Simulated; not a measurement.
# WFeBa2O6, r2SCAN +U: a self-consistent calculation at fixed positions

Program: an electronic-structure code (development build), plane waves with its own PAW datasets. The cell is strained, with displaced atoms. It was generated, and needn't be a real material.

## Input

Lengths are in Å, energies in eV and positions fractional. Keys for the starting density, mixing and convergence are left out.

```yaml
crystal:
  lattice:
    - [-3.041478, 2.920349, 4.313053]
    - [2.849051, -2.986322, 4.223489]
    - [3.054951, 2.999795, -4.35978]
  atoms:
    - { symbol: W, position: [0.002731, 0.997048, 0.00029] }
    - { symbol: Fe, position: [0.49753, 0.497728, 0.008683] }
    - { symbol: Ba, position: [0.752893, 0.245325, 0.495542] }
    - { symbol: Ba, position: [0.235186, 0.749689, 0.499971] }
    - { symbol: O, position: [0.238782, 0.235355, 0.476437] }
    - { symbol: O, position: [0.23482, 0.757566, 0.99525] }
    - { symbol: O, position: [0.759312, 0.761945, 0.522698] }
    - { symbol: O, position: [0.763206, 0.232822, 0.999935] }
    - { symbol: O, position: [0.239603, 0.240159, 0.002907] }
    - { symbol: O, position: [0.753626, 0.771111, 0.991553] }
kpoints:
  mp_grid: { grid: [4, 4, 4], shift: [0.0, 0.5, 0.5] }
magnetization:
  spin_polarized: true
scf:
  occupations: { method: cold, width: 0.0168 }
hamiltonian:
  pseudopotentials: { kind: paw }
  xc: r2scan
  hubbard:
    projectors: all-electron-ortho-atomic
    sites: [{ species: Fe, l: d, u_eff: 5.59 }]
basis:
  ecutwfc: 500
```

## Result

- Free energy: -30232.8953 eV per cell, -3023.2895 eV per atom (its zero depends on the PAW datasets)
- Energy extrapolated to zero smearing: -30232.8953 eV per cell
- Valence electrons: 86
- k-points at the start of the run: 32
- Spin: collinear
- Total spin moment of the cell: about 4.0 μB

Electrons near each atom are the smooth valence density's integral over a sphere (radii in Å: W 1.40, Fe 1.40, Ba 1.40, O 0.95). The spheres may overlap, only waves up to 11 Å⁻¹ are summed, and the values aren't ionic charges. The spin moments are the program's own, from other spheres that don't overlap.

| Atom | Electrons | Spin moment, μB |
|---|---|---|
| W 1 | 12.83 | 0.01 |
| Fe 2 | 15.02 | 3.56 |
| Ba 3 | 7.33 | 0.00 |
| Ba 4 | 7.34 | 0.00 |
| O 5 | 5.70 | 0.02 |
| O 6 | 5.71 | 0.02 |
| O 7 | 5.71 | 0.02 |
| O 8 | 5.71 | 0.02 |
| O 9 | 5.69 | 0.02 |
| O 10 | 5.69 | 0.01 |

Eigenvalues of the Hubbard occupation matrices (spin up; spin down):

- Fe 2 3d: 0.99 0.99 1.00 1.00 1.00; 0.02 0.03 0.06 0.08 0.98

Long-wave Fourier components of the smooth valence density, as its integral over the cell times exp(-iG·r), in electrons:

| h k l | d, Å | Re | Im |
|---|---|---|---|
| 1 0 -1 | 4.959 | -1.52 | -1.12 |
| 0 1 -1 | 4.899 | -0.09 | -0.81 |
| 1 0 0 | 4.828 | -0.43 | -0.33 |
| 0 1 0 | 4.752 | -0.33 | -0.03 |
| 1 1 -1 | 4.264 | 22.3 | 1.38 |
| 0 0 1 | 4.187 | 22.2 | -0.56 |
| 1 -1 0 | 4.170 | 22.2 | 0.27 |
| 1 1 -2 | 3.054 | 16.7 | 2.23 |
| 2 0 -1 | 3.014 | 16.2 | 1.04 |
| 1 -1 1 | 2.960 | 15.9 | 0.12 |
| 0 2 -1 | 2.950 | 16.1 | 1.82 |
| 1 -1 -1 | 2.950 | 15.9 | 1.19 |
| 1 1 0 | 2.925 | 15.6 | 1.01 |
| 2 1 -2 | 2.608 | -4.58 | -1.56 |

This state isn't known to be the ground state.
